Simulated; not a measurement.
# Y2Ta2Ge2O10, PBE: a self-consistent calculation at fixed positions

Program: an electronic-structure code (development build), plane waves with its own PAW datasets. The cell is a slab in vacuum. It was generated, and needn't be a real material.

## Input

Lengths are in Å, energies in eV and positions fractional. Keys for the starting density, mixing and convergence are left out.

```yaml
crystal:
  lattice:
    - [8.040575, 0.0, 0.0]
    - [-1.990651, 5.502039, 0.0]
    - [0.0, 0.0, 13.951328]
  atoms:
    - { symbol: "Y", position: [0.01995, 0.383071, 0.343369] }
    - { symbol: "Y", position: [0.748809, 0.432212, 0.013773] }
    - { symbol: Ta, position: [0.726185, 0.794645, 0.373785] }
    - { symbol: Ta, position: [0.368261, 0.419942, 0.179743] }
    - { symbol: Ge, position: [0.662011, 0.057734, 0.139242] }
    - { symbol: Ge, position: [0.082749, 0.767609, 0.21008] }
    - { symbol: O, position: [0.216213, 0.283546, 0.056149] }
    - { symbol: O, position: [0.533511, 0.540451, 0.296094] }
    - { symbol: O, position: [0.939659, 0.671323, 0.309838] }
    - { symbol: O, position: [0.172938, 0.528777, 0.235628] }
    - { symbol: O, position: [0.806241, 0.131508, 0.047165] }
    - { symbol: O, position: [0.556537, 0.301705, 0.120431] }
    - { symbol: O, position: [0.746669, 0.035498, 0.252636] }
    - { symbol: O, position: [0.479561, 0.743782, 0.107798] }
    - { symbol: O, position: [0.984923, 0.759403, 0.102068] }
    - { symbol: O, position: [0.255737, 0.072714, 0.246027] }
kpoints:
  mp_grid: { grid: [3, 3, 1], shift: [0.0, 0.0, 0.0] }
magnetization:
  spin_polarized: false
scf:
  occupations: { method: fermi_dirac, width: 0.0462 }
  lower_state_search: "off"
hamiltonian:
  pseudopotentials: { kind: paw }
  xc: pbe
basis:
  ecutwfc: 420
```

## Result

- Free energy: -41824.0520 eV per cell, -2614.0032 eV per atom (its zero depends on the PAW datasets)
- Energy extrapolated to zero smearing: -41824.0116 eV per cell
- Valence electrons: 136
- k-points at the start of the run: 5
- Spin: not polarised

Electrons near each atom are the smooth valence density's integral over a sphere (radii in Å: Y 1.40, Ta 1.40, Ge 1.40, O 0.95). The spheres may overlap, only waves up to 11 Å⁻¹ are summed, and the values aren't ionic charges.

| Atom | Electrons |
|---|---|
| Y 1 | 9.19 |
| Y 2 | 9.08 |
| Ta 3 | 10.83 |
| Ta 4 | 11.33 |
| Ge 5 | 14.49 |
| Ge 6 | 14.60 |
| O 7 | 5.43 |
| O 8 | 5.64 |
| O 9 | 5.79 |
| O 10 | 5.90 |
| O 11 | 5.79 |
| O 12 | 5.77 |
| O 13 | 5.70 |
| O 14 | 5.61 |
| O 15 | 5.67 |
| O 16 | 5.61 |

Long-wave Fourier components of the smooth valence density, as its integral over the cell times exp(-iG·r), in electrons:

| h k l | d, Å | Re | Im |
|---|---|---|---|
| 0 0 1 | 13.951 | 35.1 | -97.7 |
| 1 0 0 | 7.561 | 4.26 | 15.1 |
| 0 0 2 | 6.976 | -28.6 | -27.5 |
| 1 0 1 | 6.647 | -7.57 | -1.60 |
| 1 0 -1 | 6.647 | -10.7 | 6.68 |
| 0 1 0 | 5.502 | -8.64 | 3.38 |
| 1 -1 0 | 5.410 | 1.08 | 3.72 |
| 1 0 2 | 5.127 | -13.5 | 33.9 |
| 1 0 -2 | 5.127 | 2.39 | 2.94 |
| 0 1 1 | 5.118 | 10.3 | -10.2 |
| 0 1 -1 | 5.118 | -7.84 | -19.5 |
| 1 -1 1 | 5.044 | -5.46 | -6.57 |
| 1 -1 -1 | 5.044 | -11.9 | -3.28 |
| 0 0 3 | 4.650 | 0.85 | -6.40 |

This state isn't known to be the ground state.
